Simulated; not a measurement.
# Ag2Cd4Co2S8, PBE: a self-consistent calculation at fixed positions

Program: an electronic-structure code (development build), plane waves with its own PAW datasets. The cell is a known structure type with other elements put in, at an estimated volume. It was generated, and needn't be a real material.

## Input

Lengths are in Å, energies in eV and positions fractional. Keys for the starting density, mixing and convergence are left out.

```yaml
crystal:
  lattice:
    - [8.15720106, 0.0, 0.0]
    - [0.0, 6.95449128, 0.0]
    - [0.0, 0.0, 6.61575588]
  atoms:
    - { symbol: Ag, position: [0.0, 0.33896, 0.50805] }
    - { symbol: Ag, position: [0.5, 0.66104, 0.00805] }
    - { symbol: Cd, position: [0.25226, 0.82638, 0.51089] }
    - { symbol: Cd, position: [0.24774, 0.17362, 0.01089] }
    - { symbol: Cd, position: [0.74774, 0.82638, 0.51089] }
    - { symbol: Cd, position: [0.75226, 0.17362, 0.01089] }
    - { symbol: Co, position: [0.5, 0.32571, 0.50781], spin: 3.0 }
    - { symbol: Co, position: [0.0, 0.67429, 0.00781], spin: -3.0 }
    - { symbol: S, position: [0.26431, 0.1725, 0.3949] }
    - { symbol: S, position: [0.23569, 0.8275, 0.8949] }
    - { symbol: S, position: [0.73569, 0.1725, 0.3949] }
    - { symbol: S, position: [0.76431, 0.8275, 0.8949] }
    - { symbol: S, position: [0.0, 0.6778, 0.3619] }
    - { symbol: S, position: [0.5, 0.3222, 0.8619] }
    - { symbol: S, position: [0.5, 0.6394, 0.3949] }
    - { symbol: S, position: [0.0, 0.3606, 0.8949] }
kpoints:
  mp_grid: { grid: [3, 3, 3], shift: [0.5, 0.5, 0.0] }
magnetization:
  spin_polarized: true
scf:
  occupations: { method: fermi_dirac }
hamiltonian:
  pseudopotentials: { kind: paw }
  xc: pbe
total_charge: 2
basis:
  ecutwfc: 420
```

## Result

- Free energy: -65686.5295 eV per cell, -4105.4081 eV per atom (its zero depends on the PAW datasets)
- Energy extrapolated to zero smearing: -65686.3266 eV per cell
- Valence electrons: 198
- k-points at the start of the run: 10
- Spin: collinear
- Total spin moment of the cell: about 0.0 μB

Electrons near each atom are the smooth valence density's integral over a sphere (radii in Å: Ag 1.40, Cd 1.40, Co 1.39, S 1.32). The spheres may overlap, only waves up to 11 Å⁻¹ are summed, and the values aren't ionic charges. The spin moments are the program's own, from other spheres that don't overlap.

| Atom | Electrons | Spin moment, μB |
|---|---|---|
| Ag 1 | 17.92 | -0.01 |
| Ag 2 | 17.92 | 0.01 |
| Cd 3 | 18.71 | 0.00 |
| Cd 4 | 18.71 | 0.00 |
| Cd 5 | 18.71 | 0.00 |
| Cd 6 | 18.71 | 0.00 |
| Co 7 | 16.31 | 2.29 |
| Co 8 | 16.31 | -2.29 |
| S 9 | 5.25 | 0.09 |
| S 10 | 5.25 | -0.09 |
| S 11 | 5.25 | 0.09 |
| S 12 | 5.25 | -0.09 |
| S 13 | 5.27 | -0.11 |
| S 14 | 5.27 | 0.11 |
| S 15 | 5.27 | 0.10 |
| S 16 | 5.27 | -0.10 |

Long-wave Fourier components of the smooth valence density, as its integral over the cell times exp(-iG·r), in electrons:

| h k l | d, Å | Re | Im |
|---|---|---|---|
| 0 1 0 | 6.955 | -0.70 | 0.00 |
| 1 1 0 | 5.292 | 0.00 | 0.83 |
| 1 -1 0 | 5.292 | 0.00 | -0.83 |
| 1 0 1 | 5.138 | 1.02 | -0.25 |
| 1 0 -1 | 5.138 | 1.02 | 0.25 |
| 0 1 1 | 4.793 | -0.75 | -4.30 |
| 0 1 -1 | 4.793 | 0.75 | -4.30 |
| 1 1 1 | 4.133 | 2.22 | -0.23 |
| 1 1 -1 | 4.133 | 2.22 | 0.23 |
| 1 -1 1 | 4.133 | 2.22 | -0.23 |
| 1 -1 -1 | 4.133 | 2.22 | 0.23 |
| 2 0 0 | 4.079 | -4.83 | 0.00 |
| 2 1 0 | 3.518 | -67.3 | 0.00 |
| 2 -1 0 | 3.518 | -67.3 | 0.00 |

This state isn't known to be the ground state.
